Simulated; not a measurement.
# CuS2Ca2Cl2, PBE: a self-consistent calculation at fixed positions

Program: an electronic-structure code (development build), plane waves with its own PAW datasets. The cell is disordered. It was generated, and needn't be a real material.

## Input

Lengths are in Å, energies in eV and positions fractional. Keys for the starting density, mixing and convergence are left out.

```yaml
crystal:
  lattice:
    - [5.051746, -0.297613, -0.567153]
    - [0.615531, 5.013543, 0.294837]
    - [-0.680102, -1.259731, 5.725579]
  atoms:
    - { symbol: Cu, position: [0.565045, 0.782286, 0.230749] }
    - { symbol: S, position: [0.83155, 0.417248, 0.455189] }
    - { symbol: S, position: [0.044851, 0.977856, 0.382434] }
    - { symbol: Ca, position: [0.00873, 0.591613, 0.955079] }
    - { symbol: Ca, position: [0.499122, 0.162538, 0.760638] }
    - { symbol: Cl, position: [0.340793, 0.628202, 0.540209] }
    - { symbol: Cl, position: [0.396947, 0.274255, 0.229054] }
kpoints:
  mp_grid: { grid: [4, 4, 3], shift: [0.0, 0.0, 0.0] }
magnetization:
  spin_polarized: false
scf:
  occupations: { method: fermi_dirac }
  lower_state_search: "off"
hamiltonian:
  pseudopotentials: { kind: paw }
  xc: pbe
basis:
  ecutwfc: 420
```

## Result

- Free energy: -14222.8439 eV per cell, -2031.8348 eV per atom (its zero depends on the PAW datasets)
- Energy extrapolated to zero smearing: -14222.7808 eV per cell
- Valence electrons: 65
- k-points at the start of the run: 26
- Spin: not polarised

Electrons near each atom are the smooth valence density's integral over a sphere (radii in Å: Cu 1.40, S 1.32, Ca 1.40, Cl 1.28). The spheres may overlap, only waves up to 11 Å⁻¹ are summed, and the values aren't ionic charges.

| Atom | Electrons |
|---|---|
| Cu 1 | 18.28 |
| S 2 | 5.28 |
| S 3 | 5.25 |
| Ca 4 | 8.42 |
| Ca 5 | 8.39 |
| Cl 6 | 6.34 |
| Cl 7 | 6.34 |

Long-wave Fourier components of the smooth valence density, as its integral over the cell times exp(-iG·r), in electrons:

| h k l | d, Å | Re | Im |
|---|---|---|---|
| 0 0 1 | 5.695 | -2.60 | -15.9 |
| 0 1 0 | 4.986 | -3.07 | 11.4 |
| 1 0 0 | 4.978 | -16.5 | 1.07 |
| 1 0 -1 | 4.195 | -3.30 | -8.50 |
| 0 1 -1 | 4.092 | -16.3 | 5.79 |
| 1 1 0 | 3.561 | -12.0 | -3.02 |
| 1 -1 0 | 3.485 | -3.21 | 4.76 |
| 0 1 1 | 3.484 | 13.0 | -0.32 |
| 1 1 -1 | 3.451 | 3.77 | 0.45 |
| 1 0 1 | 3.419 | 6.40 | 11.0 |
| 1 -1 -1 | 3.013 | -18.3 | 8.28 |
| 1 -1 1 | 2.934 | 12.3 | -13.4 |
| 0 0 2 | 2.848 | -12.6 | 0.80 |
| 1 0 -2 | 2.722 | 24.4 | -13.6 |

This state isn't known to be the ground state.
